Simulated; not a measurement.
# Pr3Ge4Li4, PBE: a self-consistent calculation at fixed positions

Program: an electronic-structure code (development build), plane waves with its own PAW datasets. The cell is a slab in vacuum. It was generated, and needn't be a real material.

## Input

Lengths are in Å, energies in eV and positions fractional. Keys for the starting density, mixing and convergence are left out.

```yaml
crystal:
  lattice:
    - [4.595503, 0.0, 0.0]
    - [-0.035261, -7.08474, 0.0]
    - [0.0, 0.0, 19.339577]
  atoms:
    - { symbol: Pr, position: [0.560979, 0.43716, 0.34128] }
    - { symbol: Pr, position: [0.094684, 0.431879, 0.052254] }
    - { symbol: Pr, position: [0.557129, 0.940064, 0.239317] }
    - { symbol: Ge, position: [0.051104, 0.135356, 0.338519] }
    - { symbol: Ge, position: [0.073646, 0.771577, 0.340642] }
    - { symbol: Ge, position: [0.57738, 0.44119, 0.175273] }
    - { symbol: Ge, position: [0.099342, 0.932416, 0.119084] }
    - { symbol: Li, position: [0.571269, 0.762093, 0.080449] }
    - { symbol: Li, position: [0.545039, 0.120372, 0.082912] }
    - { symbol: Li, position: [0.047001, 0.629899, 0.210873] }
    - { symbol: Li, position: [0.071907, 0.24594, 0.2112] }
kpoints:
  mp_grid: { grid: [4, 3, 1], shift: [0.0, 0.0, 0.0] }
magnetization:
  spin_polarized: false
scf:
  occupations: { method: fermi_dirac }
  lower_state_search: "off"
hamiltonian:
  pseudopotentials: { kind: paw }
  xc: pbe
basis:
  ecutwfc: 420
```

## Result

- Free energy: -38802.2942 eV per cell, -3527.4813 eV per atom (its zero depends on the PAW datasets)
- Energy extrapolated to zero smearing: -38801.4954 eV per cell
- Valence electrons: 107
- k-points at the start of the run: 7
- Spin: not polarised

Electrons near each atom are the smooth valence density's integral over a sphere (radii in Å: Pr 1.40, Ge 1.40, Li 1.40). The spheres may overlap, only waves up to 11 Å⁻¹ are summed, and the values aren't ionic charges.

| Atom | Electrons |
|---|---|
| Pr 1 | 10.35 |
| Pr 2 | 10.36 |
| Pr 3 | 10.37 |
| Ge 4 | 12.83 |
| Ge 5 | 12.76 |
| Ge 6 | 12.79 |
| Ge 7 | 12.80 |
| Li 8 | 2.67 |
| Li 9 | 2.70 |
| Li 10 | 2.78 |
| Li 11 | 2.79 |

Long-wave Fourier components of the smooth valence density, as its integral over the cell times exp(-iG·r), in electrons:

| h k l | d, Å | Re | Im |
|---|---|---|---|
| 0 0 1 | 19.340 | 14.1 | -81.3 |
| 0 0 2 | 9.670 | -27.9 | -5.61 |
| 0 1 0 | 7.085 | 0.97 | -0.69 |
| 0 1 1 | 6.652 | -3.28 | -4.94 |
| 0 1 -1 | 6.652 | -4.69 | 2.74 |
| 0 0 3 | 6.447 | 15.3 | -12.4 |
| 0 1 2 | 5.715 | -5.99 | 0.03 |
| 0 1 -2 | 5.715 | -6.75 | -4.21 |
| 0 0 4 | 4.835 | -25.2 | -22.5 |
| 0 1 3 | 4.768 | 0.16 | 0.16 |
| 0 1 -3 | 4.768 | 0.76 | -3.32 |
| 1 0 0 | 4.595 | 11.9 | -8.98 |
| 1 0 1 | 4.471 | -5.62 | -7.97 |
| 1 0 -1 | 4.471 | 2.47 | 2.47 |

This state isn't known to be the ground state.
